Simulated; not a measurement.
# HgLa, ωPBEh: a self-consistent calculation at fixed positions

Program: an electronic-structure code (development build), plane waves with its own PAW datasets. The cell is a known structure type with other elements put in, then strained and with its atoms displaced. It was generated, and needn't be a real material.

## Input

Lengths are in Å, energies in eV and positions fractional. Keys for the starting density, mixing and convergence are left out.

```yaml
crystal:
  lattice:
    - [3.872615, 0.01904, -0.000677]
    - [0.01904, 3.789807, -0.048869]
    - [-0.000677, -0.048869, 3.842649]
  atoms:
    - { symbol: Hg, position: [0.00329, 0.011542, 0.999865] }
    - { symbol: La, position: [0.498911, 0.503527, 0.502576] }
kpoints:
  mp_grid: { grid: [3, 3, 3], shift: [0, 0, 0] }
magnetization:
  spin_polarized: false
scf:
  occupations: { method: fermi_dirac }
hamiltonian:
  pseudopotentials: { kind: paw }
  xc: wpbeh
basis:
  ecutwfc: 420
```

## Result

The hybrid ran on the mesh above. Its free energy and density were then corrected to a 5×5×5 mesh, by adding the change that a PBE run showed between the two meshes.

- Free energy: -20056.0390 eV per cell, -10028.0195 eV per atom (its zero depends on the PAW datasets)
- Valence electrons: 31
- k-points at the start of the run: 14
- Spin: not polarised

Electrons near each atom are the smooth valence density's integral over a sphere (radii in Å: Hg 1.40, La 1.40). The spheres may overlap, only waves up to 11 Å⁻¹ are summed, and the values aren't ionic charges.

| Atom | Electrons |
|---|---|
| Hg 1 | 18.68 |
| La 2 | 8.18 |

Long-wave Fourier components of the smooth valence density, as its integral over the cell times exp(-iG·r), in electrons:

| h k l | d, Å | Re | Im |
|---|---|---|---|
| 1 0 0 | 3.873 | 9.24 | -0.35 |
| 0 0 1 | 3.842 | 9.24 | 0.10 |
| 0 1 0 | 3.789 | 9.19 | -0.95 |
| 0 1 -1 | 2.733 | 14.7 | -0.86 |
| 1 0 -1 | 2.728 | 14.7 | -0.17 |
| 1 0 1 | 2.727 | 14.7 | -0.26 |
| 1 1 0 | 2.722 | 14.6 | -1.11 |
| 1 -1 0 | 2.695 | 14.5 | 0.68 |
| 0 1 1 | 2.664 | 14.3 | -0.92 |
| 1 1 -1 | 2.240 | 6.92 | -0.86 |
| 1 -1 1 | 2.225 | 6.91 | 0.45 |
| 1 1 1 | 2.202 | 6.82 | -0.76 |
| 1 -1 -1 | 2.188 | 6.80 | 0.36 |
| 2 0 0 | 1.936 | 8.57 | -0.29 |

This state isn't known to be the ground state.
